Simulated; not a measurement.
# Os2Y2P2, PBE: a self-consistent calculation at fixed positions

Program: an electronic-structure code (development build), plane waves with its own PAW datasets. The cell is a known structure type with other elements put in, at an estimated volume. It was generated, and needn't be a real material.

## Input

Lengths are in Å, energies in eV and positions fractional. Keys for the starting density, mixing and convergence are left out.

```yaml
crystal:
  lattice:
    - [4.182781, 0.0, 0.0]
    - [-2.091391, 3.622398, 0.0]
    - [0.0, 0.0, 7.512263]
  atoms:
    - { symbol: Os, position: [0.3333, 0.6667, 0.25] }
    - { symbol: Os, position: [0.6666, 0.3333, 0.75] }
    - { symbol: "Y", position: [0.0, 0.0, 0.0] }
    - { symbol: "Y", position: [0.0, 0.0, 0.5] }
    - { symbol: P, position: [0.3333, 0.6667, 0.75] }
    - { symbol: P, position: [0.6666, 0.3333, 0.25] }
kpoints:
  mp_grid: { grid: [5, 5, 3], shift: [0.0, 0.0, 0.5] }
magnetization:
  spin_polarized: false
scf:
  occupations: { method: cold, width: 0.0189 }
  lower_state_search: "off"
hamiltonian:
  pseudopotentials: { kind: paw }
  xc: pbe
basis:
  ecutwfc: 420
```

## Result

- Free energy: -31981.7359 eV per cell, -5330.2893 eV per atom (its zero depends on the PAW datasets)
- Energy extrapolated to zero smearing: -31981.7356 eV per cell
- Valence electrons: 64
- k-points at the start of the run: 18
- Spin: not polarised

Electrons near each atom are the smooth valence density's integral over a sphere (radii in Å: Os 1.40, Y 1.40, P 1.39). The spheres may overlap, only waves up to 11 Å⁻¹ are summed, and the values aren't ionic charges.

| Atom | Electrons |
|---|---|
| Os 1 | 15.01 |
| Os 2 | 15.01 |
| Y 3 | 8.94 |
| Y 4 | 8.94 |
| P 5 | 4.89 |
| P 6 | 4.89 |

Long-wave Fourier components of the smooth valence density, as its integral over the cell times exp(-iG·r), in electrons:

| h k l | d, Å | Re | Im |
|---|---|---|---|
| 0 0 2 | 3.756 | -14.1 | 0.00 |
| 0 1 0 | 3.622 | -0.52 | 0.00 |
| 1 0 0 | 3.622 | -0.53 | 0.00 |
| 1 -1 0 | 3.622 | -0.53 | 0.00 |
| 0 1 1 | 3.263 | 13.6 | 0.00 |
| 0 1 -1 | 3.263 | -13.6 | 0.00 |
| 1 0 1 | 3.263 | -13.6 | 0.00 |
| 1 0 -1 | 3.263 | 13.6 | 0.00 |
| 1 -1 1 | 3.263 | 13.6 | 0.00 |
| 1 -1 -1 | 3.263 | -13.6 | 0.00 |
| 0 1 2 | 2.607 | 17.7 | 0.00 |
| 0 1 -2 | 2.607 | 17.7 | 0.00 |
| 1 0 2 | 2.607 | 17.7 | 0.00 |
| 1 0 -2 | 2.607 | 17.7 | 0.00 |

This state isn't known to be the ground state.
